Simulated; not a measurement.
# Ni2Hg2, r2SCAN with spin-orbit coupling: a self-consistent calculation at fixed positions

Program: an electronic-structure code (development build), plane waves with its own PAW datasets. The cell is strained, with displaced atoms. It was generated, and needn't be a real material.

## Input

Lengths are in Å, energies in eV and positions fractional. Keys for the starting density, mixing and convergence are left out.

```yaml
crystal:
  lattice:
    - [2.994633, -0.056951, -3.243032]
    - [-0.044588, 2.956586, 0.011753]
    - [2.955827, -0.032224, 3.206141]
  atoms:
    - { symbol: Ni, position: [7.4e-05, 0.514391, 0.429322], spin: 2, spin_axis: [0.6778, -0.00739, 0.7352] }
    - { symbol: Ni, position: [0.476243, 0.512309, 0.987971], spin: 2, spin_axis: [0.6778, -0.00739, 0.7352] }
    - { symbol: Hg, position: [0.056661, 0.966003, 0.967395] }
    - { symbol: Hg, position: [0.547442, 0.981307, 0.43775] }
kpoints:
  mp_grid: { grid: [4, 6, 4], shift: [0.0, 0.0, 0.5] }
magnetization:
  noncollinear: true
  spin_orbit: true
scf:
  occupations: { method: fermi_dirac }
hamiltonian:
  pseudopotentials: { kind: paw_fr }
  xc: r2scan
basis:
  ecutwfc: 500
```

## Result

- Free energy: -39291.5231 eV per cell, -9822.8808 eV per atom (its zero depends on the PAW datasets)
- Energy extrapolated to zero smearing: -39291.4861 eV per cell
- Valence electrons: 76
- k-points at the start of the run: 96
- Spin: spinor wavefunctions, with every site's spin moment under 0.01 μB

Electrons near each atom are the smooth valence density's integral over a sphere (radii in Å: Ni 1.38, Hg 1.40). The spheres may overlap, only waves up to 11 Å⁻¹ are summed, and the values aren't ionic charges.

| Atom | Electrons |
|---|---|
| Ni 1 | 17.85 |
| Ni 2 | 18.03 |
| Hg 3 | 19.02 |
| Hg 4 | 18.97 |

Long-wave Fourier components of the smooth valence density, as its integral over the cell times exp(-iG·r), in electrons:

| h k l | d, Å | Re | Im |
|---|---|---|---|
| 1 0 0 | 4.399 | -0.12 | -3.21 |
| 0 0 1 | 4.346 | 2.34 | -8.34 |
| 1 0 -1 | 3.224 | -5.47 | -10.5 |
| 1 0 1 | 2.974 | -0.96 | -9.64 |
| 0 1 0 | 2.955 | -2.75 | 6.36 |
| 1 -1 0 | 2.485 | -1.02 | 0.26 |
| 0 1 -1 | 2.463 | -1.20 | -1.53 |
| 0 1 1 | 2.425 | -0.35 | 3.43 |
| 1 1 0 | 2.423 | 0.09 | 2.35 |
| 2 0 0 | 2.199 | 36.2 | -7.45 |
| 1 -1 -1 | 2.187 | 34.2 | -14.7 |
| 0 0 2 | 2.173 | 32.4 | 20.0 |
| 1 1 -1 | 2.171 | 36.4 | -13.4 |
| 1 -1 1 | 2.129 | 36.5 | 5.71 |

This state isn't known to be the ground state.
